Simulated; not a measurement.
# F9SAs2, r2SCAN: a self-consistent calculation at fixed positions

Program: an electronic-structure code (development build), plane waves with its own PAW datasets. The cell is a crystal's, with a point defect. It was generated, and needn't be a real material.

## Input

Lengths are in Å, energies in eV and positions fractional. Keys for the starting density, mixing and convergence are left out.

```yaml
crystal:
  lattice:
    - [2.979108, 5.015628, 0.0488]
    - [-3.149638, 5.114083, -0.073941]
    - [0.136416, -0.016133, 6.397901]
  atoms:
    - { symbol: F, position: [0.335803, 0.350312, 0.960063] }
    - { symbol: F, position: [0.660973, 0.677004, 0.481119] }
    - { symbol: S, position: [0.332751, 0.34497, 0.523571] }
    - { symbol: F, position: [0.680262, 0.67006, 0.99914] }
    - { symbol: F, position: [0.158367, 0.171658, 0.248889] }
    - { symbol: F, position: [0.824949, 0.324912, 0.72349] }
    - { symbol: F, position: [0.6464, 0.201496, 0.258548] }
    - { symbol: F, position: [0.833016, 0.802158, 0.763517] }
    - { symbol: F, position: [0.165166, 0.672377, 0.232133] }
    - { symbol: F, position: [0.316976, 0.826782, 0.74367] }
    - { symbol: As, position: [0.340065, 0.331466, 0.250451] }
    - { symbol: As, position: [0.672531, 0.650261, 0.756887] }
kpoints:
  mp_grid: { grid: [4, 4, 3], shift: [0.5, 0.0, 0.5] }
magnetization:
  spin_polarized: false
scf:
  occupations: { method: fermi_dirac }
  lower_state_search: "off"
hamiltonian:
  pseudopotentials: { kind: paw }
  xc: r2scan
total_charge: 1
basis:
  ecutwfc: 500
```

## Result

- Free energy: -17912.7772 eV per cell, -1492.7314 eV per atom (its zero depends on the PAW datasets)
- Energy extrapolated to zero smearing: -17912.6431 eV per cell
- Valence electrons: 98
- k-points at the start of the run: 24
- Spin: not polarised

Electrons near each atom are the smooth valence density's integral over a sphere (radii in Å: F 0.96, S 1.32, As 1.40). The spheres may overlap, only waves up to 11 Å⁻¹ are summed, and the values aren't ionic charges.

| Atom | Electrons |
|---|---|
| F 1 | 6.66 |
| F 2 | 6.72 |
| S 3 | 5.72 |
| F 4 | 6.93 |
| F 5 | 6.69 |
| F 6 | 6.71 |
| F 7 | 6.84 |
| F 8 | 6.89 |
| F 9 | 6.63 |
| F 10 | 6.65 |
| As 11 | 17.18 |
| As 12 | 17.80 |

Long-wave Fourier components of the smooth valence density, as its integral over the cell times exp(-iG·r), in electrons:

| h k l | d, Å | Re | Im |
|---|---|---|---|
| 0 0 1 | 6.394 | 1.93 | 1.52 |
| 0 1 0 | 5.317 | -21.5 | 1.96 |
| 1 0 0 | 5.165 | -17.5 | 2.05 |
| 1 1 0 | 5.063 | -15.2 | -1.48 |
| 0 1 -1 | 4.166 | 26.7 | 2.20 |
| 1 0 1 | 4.084 | -28.2 | -1.55 |
| 0 1 1 | 4.014 | -30.1 | -1.12 |
| 1 1 -1 | 3.977 | -29.6 | 4.18 |
| 1 1 1 | 3.962 | 25.0 | 3.29 |
| 1 0 -1 | 3.955 | 27.2 | -3.01 |
| 0 0 2 | 3.197 | -34.2 | 2.54 |
| 1 -1 0 | 3.061 | 27.9 | -4.06 |
| 1 2 0 | 2.998 | 27.2 | -4.54 |
| 2 1 0 | 2.916 | 27.0 | -4.50 |

This state isn't known to be the ground state.
